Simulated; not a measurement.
# OsNa, PBE: a self-consistent calculation at fixed positions

Program: an electronic-structure code (development build), plane waves with its own PAW datasets. The cell is a known structure type with other elements put in, then strained and with its atoms displaced. It was generated, and needn't be a real material.

## Input

Lengths are in Å, energies in eV and positions fractional. Keys for the starting density, mixing and convergence are left out.

```yaml
crystal:
  lattice:
    - [-0.024828, 2.623708, 2.591693]
    - [2.610221, -0.027399, 2.594264]
    - [2.625233, 2.641291, -0.042411]
  atoms:
    - { symbol: Os, position: [0.971313, 0.034875, 0.985026] }
    - { symbol: Na, position: [0.509726, 0.487803, 0.502262] }
kpoints:
  mp_grid: { grid: [6, 6, 6], shift: [0.5, 0.5, 0.5] }
magnetization:
  spin_polarized: false
scf:
  occupations: { method: fermi_dirac }
  lower_state_search: "off"
hamiltonian:
  pseudopotentials: { kind: paw }
  xc: pbe
basis:
  ecutwfc: 420
```

## Result

- Free energy: -12865.1410 eV per cell, -6432.5705 eV per atom (its zero depends on the PAW datasets)
- Energy extrapolated to zero smearing: -12865.0883 eV per cell
- Valence electrons: 25
- k-points at the start of the run: 108
- Spin: not polarised

Electrons near each atom are the smooth valence density's integral over a sphere (radii in Å: Os 1.40, Na 1.40). The spheres may overlap, only waves up to 11 Å⁻¹ are summed, and the values aren't ionic charges.

| Atom | Electrons |
|---|---|
| Os 1 | 14.40 |
| Na 2 | 8.98 |

Long-wave Fourier components of the smooth valence density, as its integral over the cell times exp(-iG·r), in electrons:

| h k l | d, Å | Re | Im |
|---|---|---|---|
| 0 0 1 | 3.066 | 2.48 | 0.96 |
| 0 1 0 | 3.042 | 2.27 | -2.50 |
| 1 0 0 | 3.039 | 2.32 | 2.05 |
| 1 1 1 | 3.000 | 2.38 | 0.49 |
| 1 0 1 | 2.646 | 13.8 | 1.67 |
| 0 1 1 | 2.630 | 14.0 | -0.59 |
| 1 1 0 | 2.614 | 13.9 | -0.21 |
| 0 1 -1 | 1.876 | 9.37 | -0.96 |
| 1 -1 0 | 1.869 | 9.17 | 1.08 |
| 1 0 -1 | 1.868 | 9.53 | 0.16 |
| 1 1 2 | 1.862 | 9.48 | 0.61 |
| 2 1 1 | 1.844 | 9.27 | 0.74 |
| 1 2 1 | 1.840 | 9.29 | -0.34 |
| 1 0 2 | 1.601 | -1.34 | 1.53 |

This state isn't known to be the ground state.
